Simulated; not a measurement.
# Au4La2, PBE: a self-consistent calculation at fixed positions

Program: an electronic-structure code (development build), plane waves with its own PAW datasets. The cell is a known structure type with other elements put in, then strained and with its atoms displaced. It was generated, and needn't be a real material.

## Input

Lengths are in Å, energies in eV and positions fractional. Keys for the starting density, mixing and convergence are left out.

```yaml
crystal:
  lattice:
    - [-0.11345, 4.01143, 3.982032]
    - [3.778754, -0.013393, 3.881975]
    - [3.856978, 3.989598, -0.091617]
  atoms:
    - { symbol: Au, position: [0.625909, 0.638551, 0.603043] }
    - { symbol: Au, position: [0.121091, 0.618805, 0.633533] }
    - { symbol: Au, position: [0.606662, 0.617773, 0.147301] }
    - { symbol: Au, position: [0.60892, 0.130825, 0.617553] }
    - { symbol: La, position: [0.016269, 0.964553, 0.008159] }
    - { symbol: La, position: [0.253219, 0.234031, 0.268706] }
kpoints:
  mp_grid: { grid: [4, 4, 4], shift: [0.0, 0.5, 0.0] }
magnetization:
  spin_polarized: false
scf:
  occupations: { method: fermi_dirac, width: 0.1119 }
  lower_state_search: "off"
hamiltonian:
  pseudopotentials: { kind: paw }
  xc: pbe
basis:
  ecutwfc: 420
```

## Result

- Free energy: -65100.1165 eV per cell, -10850.0194 eV per atom (its zero depends on the PAW datasets)
- Energy extrapolated to zero smearing: -65100.0079 eV per cell
- Valence electrons: 98
- k-points at the start of the run: 32
- Spin: not polarised

Electrons near each atom are the smooth valence density's integral over a sphere (radii in Å: Au 1.40, La 1.40). The spheres may overlap, only waves up to 11 Å⁻¹ are summed, and the values aren't ionic charges.

| Atom | Electrons |
|---|---|
| Au 1 | 18.05 |
| Au 2 | 18.00 |
| Au 3 | 18.02 |
| Au 4 | 18.03 |
| La 5 | 8.31 |
| La 6 | 8.33 |

Long-wave Fourier components of the smooth valence density, as its integral over the cell times exp(-iG·r), in electrons:

| h k l | d, Å | Re | Im |
|---|---|---|---|
| 1 0 0 | 4.655 | -16.9 | 12.0 |
| 0 0 1 | 4.621 | -18.6 | 11.6 |
| 0 1 0 | 4.497 | -14.6 | 15.9 |
| 1 1 1 | 4.477 | -13.4 | -15.2 |
| 1 0 1 | 4.007 | 4.76 | 0.17 |
| 1 1 0 | 3.974 | -0.89 | 0.42 |
| 0 1 1 | 3.871 | 1.62 | 1.06 |
| 1 0 -1 | 2.843 | 7.39 | -4.52 |
| 2 1 1 | 2.824 | 6.71 | 2.68 |
| 0 1 -1 | 2.819 | 6.67 | -0.80 |
| 1 -1 0 | 2.796 | 6.74 | -1.25 |
| 1 1 2 | 2.772 | 6.88 | 0.02 |
| 1 2 1 | 2.708 | 6.35 | 1.97 |
| 2 1 0 | 2.429 | 14.8 | 16.3 |

This state isn't known to be the ground state.
